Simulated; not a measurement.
# F6FeNb, PBE: a self-consistent calculation at fixed positions

Program: an electronic-structure code (development build), plane waves with its own PAW datasets. The cell matches entry 1000243 of the Crystallography Open Database, at 1.016 times its volume per atom.

## Input

Lengths are in Å, energies in eV and positions fractional. Keys for the starting density, mixing and convergence are left out.

```yaml
crystal:
  lattice:
    - [2.72456305, 1.57302912, 4.71578981]
    - [-2.72456305, 1.57302912, 4.71578981]
    - [0.0, -3.14605825, 4.71578981]
  atoms:
    - { symbol: F, position: [0.3454, 0.1687, 0.7457] }
    - { symbol: F, position: [0.7457, 0.3454, 0.1687] }
    - { symbol: F, position: [0.1687, 0.7457, 0.3454] }
    - { symbol: F, position: [0.6546, 0.8313, 0.2543] }
    - { symbol: F, position: [0.2543, 0.6546, 0.8313] }
    - { symbol: F, position: [0.8313, 0.2543, 0.6546] }
    - { symbol: Fe, position: [0.0, 0.0, 0.0] }
    - { symbol: Nb, position: [0.5, 0.5, 0.5] }
kpoints:
  mp_grid: { grid: [4, 4, 4], shift: [0.0, 0.0, 0.0] }
magnetization:
  spin_polarized: true
scf:
  occupations: { method: fermi_dirac }
hamiltonian:
  pseudopotentials: { kind: paw }
  xc: pbe
basis:
  ecutwfc: 420
```

## Result

- Free energy: -13887.2326 eV per cell, -1735.9041 eV per atom (its zero depends on the PAW datasets)
- Energy extrapolated to zero smearing: -13887.1432 eV per cell
- Valence electrons: 71
- k-points at the start of the run: 14
- Spin: collinear
- Total spin moment of the cell: about 3.0 μB

Electrons near each atom are the smooth valence density's integral over a sphere (radii in Å: F 0.96, Fe 1.40, Nb 1.40). The spheres may overlap, only waves up to 11 Å⁻¹ are summed, and the values aren't ionic charges. The spin moments are the program's own, from other spheres that don't overlap.

| Atom | Electrons | Spin moment, μB |
|---|---|---|
| F 1 | 6.74 | 0.03 |
| F 2 | 6.74 | 0.03 |
| F 3 | 6.74 | 0.03 |
| F 4 | 6.74 | 0.03 |
| F 5 | 6.74 | 0.03 |
| F 6 | 6.74 | 0.03 |
| Fe 7 | 15.31 | 3.33 |
| Nb 8 | 11.90 | -0.41 |

Long-wave Fourier components of the smooth valence density, as its integral over the cell times exp(-iG·r), in electrons:

| h k l | d, Å | Re | Im |
|---|---|---|---|
| 1 1 1 | 4.716 | 1.77 | 0.00 |
| 0 0 1 | 4.477 | 2.91 | 0.00 |
| 0 1 0 | 4.477 | 2.91 | 0.00 |
| 1 0 0 | 4.477 | 2.91 | 0.00 |
| 0 1 1 | 3.926 | 29.6 | 0.00 |
| 1 1 0 | 3.926 | 29.6 | 0.00 |
| 1 0 1 | 3.926 | 29.6 | 0.00 |
| 1 1 2 | 2.830 | 9.86 | 0.00 |
| 1 2 1 | 2.830 | 9.86 | 0.00 |
| 2 1 1 | 2.830 | 9.86 | 0.00 |
| 0 1 -1 | 2.725 | 3.78 | 0.00 |
| 1 0 -1 | 2.725 | 3.78 | 0.00 |
| 1 -1 0 | 2.725 | 3.78 | 0.00 |
| 1 2 2 | 2.427 | 4.94 | 0.00 |

This state isn't known to be the ground state.
